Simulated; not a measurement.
# Ti2Ir2, PBE: a self-consistent calculation at fixed positions

Program: an electronic-structure code (development build), plane waves with its own PAW datasets. The cell is strained, with displaced atoms. It was generated, and needn't be a real material.

## Input

Lengths are in Å, energies in eV and positions fractional. Keys for the starting density, mixing and convergence are left out.

```yaml
crystal:
  lattice:
    - [4.194144, -0.002071, 0.109578]
    - [-0.002071, 4.303729, -0.005754]
    - [0.091942, -0.004828, 3.550401]
  atoms:
    - { symbol: Ti, position: [0.978549, 0.519749, 0.46154] }
    - { symbol: Ti, position: [0.528133, 0.989402, 0.46838] }
    - { symbol: Ir, position: [0.992333, 0.009399, 0.022235] }
    - { symbol: Ir, position: [0.445929, 0.510308, 0.951991] }
kpoints:
  mp_grid: { grid: [4, 4, 5], shift: [0.0, 0.0, 0.0] }
magnetization:
  spin_polarized: false
scf:
  occupations: { method: fermi_dirac }
  lower_state_search: "off"
hamiltonian:
  pseudopotentials: { kind: paw }
  xc: pbe
basis:
  ecutwfc: 420
```

## Result

- Free energy: -28872.8074 eV per cell, -7218.2018 eV per atom (its zero depends on the PAW datasets)
- Energy extrapolated to zero smearing: -28872.7324 eV per cell
- Valence electrons: 58
- k-points at the start of the run: 42
- Spin: not polarised

Electrons near each atom are the smooth valence density's integral over a sphere (radii in Å: Ti 1.40, Ir 1.40). The spheres may overlap, only waves up to 11 Å⁻¹ are summed, and the values aren't ionic charges.

| Atom | Electrons |
|---|---|
| Ti 1 | 11.07 |
| Ti 2 | 11.08 |
| Ir 3 | 16.03 |
| Ir 4 | 15.99 |

Long-wave Fourier components of the smooth valence density, as the integral over the cell of the density times exp(-iG·r), in electrons:

| h k l | d, Å | Re | Im |
|---|---|---|---|
| 0 1 0 | 4.304 | 0.05 | 1.83 |
| 1 0 0 | 4.190 | 0.78 | -0.83 |
| 0 0 1 | 3.547 | 6.29 | -1.81 |
| 1 -1 0 | 3.003 | 4.98 | 4.95 |
| 1 1 0 | 3.001 | 5.05 | 3.38 |
| 1 0 1 | 2.779 | 2.28 | -8.72 |
| 0 1 -1 | 2.741 | 0.18 | 2.49 |
| 0 1 1 | 2.733 | 0.25 | -4.91 |
| 1 0 -1 | 2.640 | -0.57 | -0.33 |
| 1 -1 1 | 2.338 | 23.6 | 6.98 |
| 1 1 1 | 2.332 | 24.5 | 4.80 |
| 1 1 -1 | 2.252 | 24.3 | -2.22 |
| 1 -1 -1 | 2.249 | 23.9 | 0.14 |
| 0 2 0 | 2.152 | 23.1 | -2.19 |

This state isn't known to be the ground state.
